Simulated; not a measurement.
# LaN, PBEsol with spin-orbit coupling: a self-consistent calculation at fixed positions

Program: an electronic-structure code (development build), plane waves with its own PAW datasets. The cell matches entry 1537959 of the Crystallography Open Database, at 0.976 times its volume per atom.

## Input

Lengths are in Å, energies in eV and positions fractional. Keys for the starting density, mixing and convergence are left out.

```yaml
crystal:
  lattice:
    - [0.0, 2.62400668, 2.62400668]
    - [2.62400668, 0.0, 2.62400668]
    - [2.62400668, 2.62400668, 0.0]
  atoms:
    - { symbol: La, position: [0.0, 0.0, 0.0] }
    - { symbol: "N", position: [0.5, 0.5, 0.5] }
kpoints:
  mp_grid: { grid: [6, 6, 6], shift: [0.0, 0.0, 0.0] }
magnetization:
  noncollinear: true
  spin_orbit: true
scf:
  occupations: { method: fermi_dirac, width: 0.1124 }
hamiltonian:
  pseudopotentials: { kind: paw_fr }
  xc: pbesol
basis:
  ecutwfc: 420
```

## Result

- Free energy: -6547.7033 eV per cell, -3273.8517 eV per atom (its zero depends on the PAW datasets)
- Energy extrapolated to zero smearing: -6547.6955 eV per cell
- Valence electrons: 16
- k-points at the start of the run: 16
- Spin: spinor wavefunctions, with every site's spin moment under 0.01 μB

Electrons near each atom are the smooth valence density's integral over a sphere (radii in Å: La 1.40, N 1.02). The spheres may overlap, only waves up to 11 Å⁻¹ are summed, and the values aren't ionic charges.

| Atom | Electrons |
|---|---|
| La 1 | 8.29 |
| N 2 | 4.72 |

Long-wave Fourier components of the smooth valence density, as its integral over the cell times exp(-iG·r), in electrons:

| h k l | d, Å | Re | Im |
|---|---|---|---|
| 0 0 1 | 3.030 | 0.58 | 0.00 |
| 0 1 0 | 3.030 | 0.58 | 0.00 |
| 1 0 0 | 3.030 | 0.58 | 0.00 |
| 1 1 1 | 3.030 | 0.58 | 0.00 |
| 0 1 1 | 2.624 | 6.24 | 0.00 |
| 1 0 1 | 2.624 | 6.24 | 0.00 |
| 1 1 0 | 2.624 | 6.24 | 0.00 |
| 0 1 -1 | 1.855 | 2.69 | 0.00 |
| 1 0 -1 | 1.855 | 2.69 | 0.00 |
| 1 1 2 | 1.855 | 2.69 | 0.00 |
| 1 2 1 | 1.855 | 2.69 | 0.00 |
| 1 -1 0 | 1.855 | 2.69 | 0.00 |
| 2 1 1 | 1.855 | 2.69 | 0.00 |
| 0 1 2 | 1.582 | -0.79 | 0.00 |

This state isn't known to be the ground state.
